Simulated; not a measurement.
# B4Ru6Er2, PBE: a self-consistent calculation at fixed positions

Program: an electronic-structure code (development build), plane waves with its own PAW datasets. The cell is disordered. It was generated, and needn't be a real material.

## Input

Lengths are in Å, energies in eV and positions fractional. Keys for the starting density, mixing and convergence are left out.

```yaml
crystal:
  lattice:
    - [5.387552, 0.163126, 0.332907]
    - [-1.01565, 5.221426, -0.314243]
    - [-0.197589, 0.274747, 5.581544]
  atoms:
    - { symbol: B, position: [0.152575, 0.946457, 0.882111] }
    - { symbol: B, position: [0.312451, 0.146393, 0.16561] }
    - { symbol: B, position: [0.764078, 0.492011, 0.678406] }
    - { symbol: B, position: [0.114663, 0.818742, 0.172628] }
    - { symbol: Ru, position: [0.464962, 0.857417, 0.495949] }
    - { symbol: Ru, position: [0.05844, 0.295471, 0.770021] }
    - { symbol: Ru, position: [0.504168, 0.180813, 0.816104] }
    - { symbol: Ru, position: [0.709386, 0.549333, 0.310462] }
    - { symbol: Ru, position: [0.149985, 0.491831, 0.371943] }
    - { symbol: Ru, position: [0.917911, 0.873344, 0.586738] }
    - { symbol: Er, position: [0.427129, 0.65444, 0.943543] }
    - { symbol: Er, position: [0.810651, 0.088811, 0.170573] }
kpoints:
  mp_grid: { grid: [4, 4, 3], shift: [0.0, 0.5, 0.0] }
magnetization:
  spin_polarized: false
scf:
  occupations: { method: fermi_dirac }
  lower_state_search: "off"
hamiltonian:
  pseudopotentials: { kind: paw }
  xc: pbe
basis:
  ecutwfc: 420
```

## Result

- Free energy: -60062.7863 eV per cell, -5005.2322 eV per atom (its zero depends on the PAW datasets)
- Energy extrapolated to zero smearing: -60062.2449 eV per cell
- Valence electrons: 152
- k-points at the start of the run: 24
- Spin: not polarised

Electrons near each atom are the smooth valence density's integral over a sphere (radii in Å: B 1.15, Ru 1.40, Er 1.40). The spheres may overlap, only waves up to 11 Å⁻¹ are summed, and the values aren't ionic charges.

| Atom | Electrons |
|---|---|
| B 1 | 3.35 |
| B 2 | 2.75 |
| B 3 | 3.08 |
| B 4 | 3.14 |
| Ru 5 | 15.44 |
| Ru 6 | 15.57 |
| Ru 7 | 15.64 |
| Ru 8 | 15.53 |
| Ru 9 | 15.48 |
| Ru 10 | 15.59 |
| Er 11 | 20.53 |
| Er 12 | 20.55 |

Long-wave Fourier components of the smooth valence density, as its integral over the cell times exp(-iG·r), in electrons:

| h k l | d, Å | Re | Im |
|---|---|---|---|
| 0 0 1 | 5.590 | -2.50 | -0.26 |
| 1 0 0 | 5.325 | -5.27 | 7.26 |
| 0 1 0 | 5.256 | 1.06 | 4.91 |
| 1 -1 0 | 4.092 | -2.20 | 31.8 |
| 1 0 1 | 3.909 | 3.19 | -10.5 |
| 0 1 1 | 3.830 | 7.34 | -7.45 |
| 0 1 -1 | 3.828 | -6.31 | -19.4 |
| 1 0 -1 | 3.804 | -31.6 | 3.62 |
| 1 1 0 | 3.467 | 7.60 | -1.06 |
| 1 -1 1 | 3.335 | 7.03 | 14.3 |
| 1 -1 -1 | 3.270 | -5.13 | 6.46 |
| 1 1 1 | 2.971 | 25.4 | -8.92 |
| 1 1 -1 | 2.922 | 19.3 | 7.31 |
| 0 0 2 | 2.795 | -7.51 | 12.2 |

This state isn't known to be the ground state.
